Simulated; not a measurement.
# Fe2Br6Rb2, PBE: a self-consistent calculation at fixed positions

Program: an electronic-structure code (development build), plane waves with its own PAW datasets. The cell is a known structure type with other elements put in, at an estimated volume. It was generated, and needn't be a real material.

## Input

Lengths are in Å, energies in eV and positions fractional. Keys for the starting density, mixing and convergence are left out.

```yaml
crystal:
  lattice:
    - [3.766721, 6.52415, 0.0]
    - [-3.766721, 6.52415, 0.0]
    - [0.0, 0.0, 6.327693]
  atoms:
    - { symbol: Fe, position: [0.0, 0.0, 0.0] }
    - { symbol: Fe, position: [0.0, 0.0, 0.5] }
    - { symbol: Br, position: [0.165, 0.165, 0.25] }
    - { symbol: Br, position: [0.835, 0.33, 0.75] }
    - { symbol: Br, position: [0.67, 0.165, 0.25] }
    - { symbol: Br, position: [0.835, 0.835, 0.75] }
    - { symbol: Br, position: [0.165, 0.67, 0.25] }
    - { symbol: Br, position: [0.33, 0.835, 0.75] }
    - { symbol: Rb, position: [0.3333, 0.3334, 0.75] }
    - { symbol: Rb, position: [0.6666, 0.6667, 0.25] }
kpoints:
  mp_grid: { grid: [3, 3, 3], shift: [0.0, 0.0, 0.5] }
magnetization:
  spin_polarized: false
scf:
  occupations: { method: gaussian, width: 0.0642 }
  lower_state_search: "off"
hamiltonian:
  pseudopotentials: { kind: paw }
  xc: pbe
basis:
  ecutwfc: 420
```

## Result

- Free energy: -32201.5413 eV per cell, -3220.1541 eV per atom (its zero depends on the PAW datasets)
- Energy extrapolated to zero smearing: -32201.5329 eV per cell
- Valence electrons: 92
- k-points at the start of the run: 8
- Spin: not polarised

Electrons near each atom are the smooth valence density's integral over a sphere (radii in Å: Fe 1.40, Br 1.40, Rb 1.40). The spheres may overlap, only waves up to 11 Å⁻¹ are summed, and the values aren't ionic charges.

| Atom | Electrons |
|---|---|
| Fe 1 | 15.15 |
| Fe 2 | 15.15 |
| Br 3 | 6.04 |
| Br 4 | 6.04 |
| Br 5 | 6.04 |
| Br 6 | 6.04 |
| Br 7 | 6.04 |
| Br 8 | 6.04 |
| Rb 9 | 7.42 |
| Rb 10 | 7.42 |

Long-wave Fourier components of the smooth valence density, as the integral over the cell of the density times exp(-iG·r), in electrons:

| h k l | d, Å | Re | Im |
|---|---|---|---|
| 0 1 0 | 6.524 | 28.4 | 0.00 |
| 1 0 0 | 6.524 | 28.4 | 0.00 |
| 1 1 0 | 6.524 | 28.4 | 0.00 |
| 0 1 1 | 4.542 | 2.46 | 0.00 |
| 0 1 -1 | 4.542 | -2.46 | 0.00 |
| 1 0 1 | 4.542 | 2.46 | 0.00 |
| 1 0 -1 | 4.542 | -2.46 | 0.00 |
| 1 1 1 | 4.542 | -2.46 | 0.00 |
| 1 1 -1 | 4.542 | 2.46 | 0.00 |
| 1 -1 0 | 3.767 | 27.7 | 0.01 |
| 1 2 0 | 3.767 | 27.7 | 0.00 |
| 2 1 0 | 3.767 | 27.7 | 0.00 |
| 0 2 0 | 3.262 | 9.35 | 0.00 |
| 2 0 0 | 3.262 | 9.35 | 0.00 |

This state isn't known to be the ground state. Spin polarisation was switched off, and a magnetic state may lie much lower.
